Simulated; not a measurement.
# O8As2Dy2, PBE: a self-consistent calculation at fixed positions

Program: an electronic-structure code (development build), plane waves with its own PAW datasets. The cell matches entry 1530308 of the Crystallography Open Database, at 1.029 times its volume per atom.

## Input

Lengths are in Å, energies in eV and positions fractional. Keys for the starting density, mixing and convergence are left out.

```yaml
crystal:
  lattice:
    - [-3.565533, 3.565533, 3.182376]
    - [3.565533, -3.565533, 3.182376]
    - [3.565533, 3.565533, -3.182376]
  atoms:
    - { symbol: O, position: [0.508, 0.327, 0.181] }
    - { symbol: O, position: [0.077, 0.396, 0.319] }
    - { symbol: O, position: [0.146, 0.327, 0.819] }
    - { symbol: O, position: [0.077, 0.758, 0.681] }
    - { symbol: O, position: [0.242, 0.923, 0.319] }
    - { symbol: O, position: [0.673, 0.492, 0.819] }
    - { symbol: O, position: [0.604, 0.923, 0.681] }
    - { symbol: O, position: [0.673, 0.854, 0.181] }
    - { symbol: As, position: [0.5, 0.5, 0.0] }
    - { symbol: As, position: [0.25, 0.75, 0.5] }
    - { symbol: Dy, position: [0.0, 0.0, 0.0] }
    - { symbol: Dy, position: [0.75, 0.25, 0.5] }
kpoints:
  mp_grid: { grid: [4, 4, 4], shift: [0.5, 0.5, 0.5] }
magnetization:
  spin_polarized: false
scf:
  occupations: { method: fermi_dirac }
  lower_state_search: "off"
hamiltonian:
  pseudopotentials: { kind: paw }
  xc: pbe
basis:
  ecutwfc: 420
```

## Result

- Free energy: -35461.3276 eV per cell, -2955.1106 eV per atom (its zero depends on the PAW datasets)
- Energy extrapolated to zero smearing: -35460.4936 eV per cell
- Valence electrons: 118
- k-points at the start of the run: 11
- Spin: not polarised

Electrons near each atom are the smooth valence density's integral over a sphere (radii in Å: O 0.95, As 1.40, Dy 1.40). The spheres may overlap, only waves up to 11 Å⁻¹ are summed, and the values aren't ionic charges.

| Atom | Electrons |
|---|---|
| O 1 | 5.79 |
| O 2 | 5.79 |
| O 3 | 5.79 |
| O 4 | 5.79 |
| O 5 | 5.79 |
| O 6 | 5.79 |
| O 7 | 5.79 |
| O 8 | 5.79 |
| As 9 | 16.72 |
| As 10 | 16.72 |
| Dy 11 | 17.81 |
| Dy 12 | 17.81 |

Long-wave Fourier components of the smooth valence density, as its integral over the cell times exp(-iG·r), in electrons:

| h k l | d, Å | Re | Im |
|---|---|---|---|
| 1 0 -1 | 4.748 | 2.22 | -2.22 |
| 0 1 0 | 4.748 | 2.22 | -2.22 |
| 0 1 -1 | 4.748 | 2.22 | 2.22 |
| 1 0 0 | 4.748 | 2.22 | 2.22 |
| 1 -1 -1 | 3.566 | 56.4 | 0.00 |
| 1 -1 1 | 3.566 | 56.4 | 0.00 |
| 0 1 1 | 2.851 | -4.62 | -4.62 |
| 0 1 -2 | 2.851 | -4.62 | 4.62 |
| 1 0 1 | 2.851 | -4.62 | 4.62 |
| 1 0 -2 | 2.851 | -4.62 | -4.62 |
| 1 -2 0 | 2.851 | -4.62 | 4.62 |
| 1 -2 1 | 2.851 | -4.62 | -4.62 |
| 2 -1 0 | 2.851 | -4.62 | 4.62 |
| 2 -1 -1 | 2.851 | -4.62 | -4.62 |

This state isn't known to be the ground state.
